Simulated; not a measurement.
# Zr2B4, r2SCAN: a self-consistent calculation at fixed positions

Program: an electronic-structure code (development build), plane waves with its own PAW datasets. The cell is strained, with displaced atoms. It was generated, and needn't be a real material.

## Input

Lengths are in Å, energies in eV and positions fractional. Keys for the starting density, mixing and convergence are left out.

```yaml
crystal:
  lattice:
    - [1.629593, 2.750696, -3.659717]
    - [-1.68475, 2.758384, -0.018772]
    - [1.670627, 2.726072, 3.658991]
  atoms:
    - { symbol: Zr, position: [0.017719, 0.956442, 0.02709] }
    - { symbol: Zr, position: [0.516376, 0.960664, 0.516695] }
    - { symbol: B, position: [0.424067, 0.360994, 0.898691] }
    - { symbol: B, position: [0.902161, 0.356386, 0.409859] }
    - { symbol: B, position: [0.102769, 0.62164, 0.589785] }
    - { symbol: B, position: [0.61838, 0.63181, 0.086849] }
kpoints:
  mp_grid: { grid: [4, 6, 4], shift: [0.5, 0.0, 0.0] }
magnetization:
  spin_polarized: false
scf:
  occupations: { method: fermi_dirac }
  lower_state_search: "off"
hamiltonian:
  pseudopotentials: { kind: paw }
  xc: r2scan
basis:
  ecutwfc: 500
```

## Result

- Free energy: -9021.7525 eV per cell, -1503.6254 eV per atom (its zero depends on the PAW datasets)
- Energy extrapolated to zero smearing: -9021.7438 eV per cell
- Valence electrons: 36
- k-points at the start of the run: 48
- Spin: not polarised

Electrons near each atom are the smooth valence density's integral over a sphere (radii in Å: Zr 1.40, B 1.15). The spheres may overlap, only waves up to 11 Å⁻¹ are summed, and the values aren't ionic charges.

| Atom | Electrons |
|---|---|
| Zr 1 | 10.16 |
| Zr 2 | 10.18 |
| B 3 | 3.06 |
| B 4 | 3.13 |
| B 5 | 3.07 |
| B 6 | 3.12 |

Long-wave Fourier components of the smooth valence density, as its integral over the cell times exp(-iG·r), in electrons:

| h k l | d, Å | Re | Im |
|---|---|---|---|
| 0 0 1 | 4.496 | -0.15 | -0.40 |
| 1 0 0 | 4.470 | -0.03 | 0.35 |
| 1 0 -1 | 3.659 | 7.47 | 1.19 |
| 1 1 0 | 2.966 | -0.02 | 0.05 |
| 0 1 1 | 2.941 | 0.15 | -0.21 |
| 0 1 0 | 2.866 | 7.21 | 2.74 |
| 1 0 1 | 2.836 | 8.75 | -2.58 |
| 1 1 1 | 2.748 | 8.27 | 0.19 |
| 1 1 -1 | 2.271 | 9.64 | 2.16 |
| 0 0 2 | 2.248 | 8.64 | -2.03 |
| 1 0 -2 | 2.246 | 0.01 | 0.71 |
| 1 -1 -1 | 2.242 | 9.73 | -2.07 |
| 2 0 -1 | 2.236 | 0.01 | -0.14 |
| 2 0 0 | 2.235 | 8.40 | -1.77 |

This state isn't known to be the ground state.
